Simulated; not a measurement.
# Au4F4O8, PBE: a self-consistent calculation at fixed positions

Program: an electronic-structure code (development build), plane waves with its own PAW datasets. The cell is a known structure type with other elements put in, at an estimated volume. It was generated, and needn't be a real material.

## Input

Lengths are in Å, energies in eV and positions fractional. Keys for the starting density, mixing and convergence are left out.

```yaml
crystal:
  lattice:
    - [4.73294, 0.0, 0.0]
    - [0.0, 4.928623, 0.0]
    - [0.0, 0.0, 6.688038]
  atoms:
    - { symbol: Au, position: [0.20529, 0.6001, 0.16435] }
    - { symbol: Au, position: [0.29471, 0.3999, 0.66435] }
    - { symbol: Au, position: [0.70529, 0.8999, 0.83565] }
    - { symbol: Au, position: [0.79471, 0.1001, 0.33565] }
    - { symbol: F, position: [0.3659, 0.3221, 0.0846] }
    - { symbol: F, position: [0.1341, 0.6779, 0.5846] }
    - { symbol: F, position: [0.8659, 0.1779, 0.9154] }
    - { symbol: F, position: [0.6341, 0.8221, 0.4154] }
    - { symbol: O, position: [0.9369, 0.4463, 0.2431] }
    - { symbol: O, position: [0.5631, 0.5537, 0.7431] }
    - { symbol: O, position: [0.4369, 0.0537, 0.7569] }
    - { symbol: O, position: [0.0631, 0.9463, 0.2569] }
    - { symbol: O, position: [0.1046, 0.6642, 0.9502] }
    - { symbol: O, position: [0.3954, 0.3358, 0.4502] }
    - { symbol: O, position: [0.6046, 0.8358, 0.0498] }
    - { symbol: O, position: [0.8954, 0.1642, 0.5498] }
kpoints:
  mp_grid: { grid: [4, 4, 3], shift: [0.0, 0.0, 0.0] }
magnetization:
  spin_polarized: false
scf:
  occupations: { method: tetrahedron }
  lower_state_search: "off"
hamiltonian:
  pseudopotentials: { kind: paw }
  xc: pbe
basis:
  ecutwfc: 420
```

## Result

- Free energy: -60303.0518 eV per cell, -3768.9407 eV per atom (its zero depends on the PAW datasets)
- Valence electrons: 152
- k-points at the start of the run: 18
- Spin: not polarised

Electrons near each atom are the smooth valence density's integral over a sphere (radii in Å: Au 1.40, F 0.96, O 0.95). The spheres may overlap, only waves up to 11 Å⁻¹ are summed, and the values aren't ionic charges.

| Atom | Electrons |
|---|---|
| Au 1 | 21.20 |
| Au 2 | 21.20 |
| Au 3 | 21.20 |
| Au 4 | 21.20 |
| F 5 | 7.00 |
| F 6 | 7.00 |
| F 7 | 7.00 |
| F 8 | 7.00 |
| O 9 | 6.24 |
| O 10 | 6.24 |
| O 11 | 6.24 |
| O 12 | 6.24 |
| O 13 | 6.22 |
| O 14 | 6.22 |
| O 15 | 6.22 |
| O 16 | 6.22 |

Long-wave Fourier components of the smooth valence density, as its integral over the cell times exp(-iG·r), in electrons:

| h k l | d, Å | Re | Im |
|---|---|---|---|
| 0 1 1 | 3.968 | 0.00 | 14.1 |
| 0 1 -1 | 3.968 | 0.00 | 14.1 |
| 1 0 1 | 3.863 | 0.00 | -18.4 |
| 1 0 -1 | 3.863 | 0.00 | 18.4 |
| 1 1 0 | 3.414 | 0.00 | 45.1 |
| 1 -1 0 | 3.414 | 0.00 | 45.1 |
| 0 0 2 | 3.344 | -15.9 | 0.00 |
| 1 1 1 | 3.041 | -7.34 | -14.2 |
| 1 1 -1 | 3.041 | -7.34 | 14.2 |
| 1 -1 1 | 3.041 | -7.34 | 14.2 |
| 1 -1 -1 | 3.041 | -7.34 | -14.2 |
| 0 1 2 | 2.767 | 0.00 | 34.2 |
| 0 1 -2 | 2.767 | 0.00 | -34.2 |
| 1 0 2 | 2.731 | -42.0 | 0.00 |

This state isn't known to be the ground state.
